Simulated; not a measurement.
# Zn2O2CaPAs, r2SCAN: a self-consistent calculation at fixed positions

Program: an electronic-structure code (development build), plane waves with its own PAW datasets. The cell is a crystal's, with a point defect. It was generated, and needn't be a real material.

## Input

Lengths are in Å, energies in eV and positions fractional. Keys for the starting density, mixing and convergence are left out.

```yaml
crystal:
  lattice:
    - [2.578491, 4.611647, 0.029987]
    - [-2.575409, 4.609868, -0.04944]
    - [0.117607, -0.01663, 7.564332]
  atoms:
    - { symbol: Zn, position: [0.664071, 0.666088, 0.697444] }
    - { symbol: Zn, position: [0.328495, 0.339499, 0.302315] }
    - { symbol: O, position: [0.676556, 0.65497, 0.447739] }
    - { symbol: O, position: [0.333213, 0.333722, 0.550153] }
    - { symbol: Ca, position: [0.005352, 0.997874, 0.996527] }
    - { symbol: P, position: [0.66489, 0.673568, 0.246853] }
    - { symbol: As, position: [0.332966, 0.333218, 0.750398] }
kpoints:
  mp_grid: { grid: [4, 4, 3], shift: [0.0, 0.5, 0.0] }
magnetization:
  spin_polarized: false
scf:
  occupations: { method: fermi_dirac, width: 0.0884 }
  lower_state_search: "off"
hamiltonian:
  pseudopotentials: { kind: paw }
  xc: r2scan
total_charge: 1
basis:
  ecutwfc: 500
```

## Result

- Free energy: -15235.2038 eV per cell, -2176.4577 eV per atom (its zero depends on the PAW datasets)
- Energy extrapolated to zero smearing: -15235.1617 eV per cell
- Valence electrons: 65
- k-points at the start of the run: 24
- Spin: not polarised

Electrons near each atom are the smooth valence density's integral over a sphere (radii in Å: Zn 1.40, O 0.95, Ca 1.40, P 1.39, As 1.40). The spheres may overlap, only waves up to 11 Å⁻¹ are summed, and the values aren't ionic charges.

| Atom | Electrons |
|---|---|
| Zn 1 | 11.08 |
| Zn 2 | 11.06 |
| O 3 | 5.88 |
| O 4 | 6.02 |
| Ca 5 | 8.14 |
| P 6 | 5.38 |
| As 7 | 15.18 |

Long-wave Fourier components of the smooth valence density, as its integral over the cell times exp(-iG·r), in electrons:

| h k l | d, Å | Re | Im |
|---|---|---|---|
| 0 0 1 | 7.562 | -9.32 | 9.76 |
| 1 1 0 | 4.611 | -15.7 | 7.74 |
| 1 0 0 | 4.499 | -15.4 | -8.26 |
| 0 1 0 | 4.496 | -16.4 | -7.76 |
| 1 1 -1 | 3.944 | 13.5 | 4.04 |
| 1 1 1 | 3.929 | 15.0 | -4.28 |
| 0 1 -1 | 3.915 | 15.1 | 4.26 |
| 1 0 1 | 3.910 | 13.4 | -4.95 |
| 1 0 -1 | 3.825 | 14.5 | 4.39 |
| 0 1 1 | 3.816 | 14.1 | -3.73 |
| 0 0 2 | 3.781 | -14.1 | 0.35 |
| 0 1 -2 | 2.936 | 9.83 | 6.96 |
| 1 0 2 | 2.931 | 18.6 | 7.73 |
| 1 1 -2 | 2.930 | 18.5 | -7.36 |

This state isn't known to be the ground state.
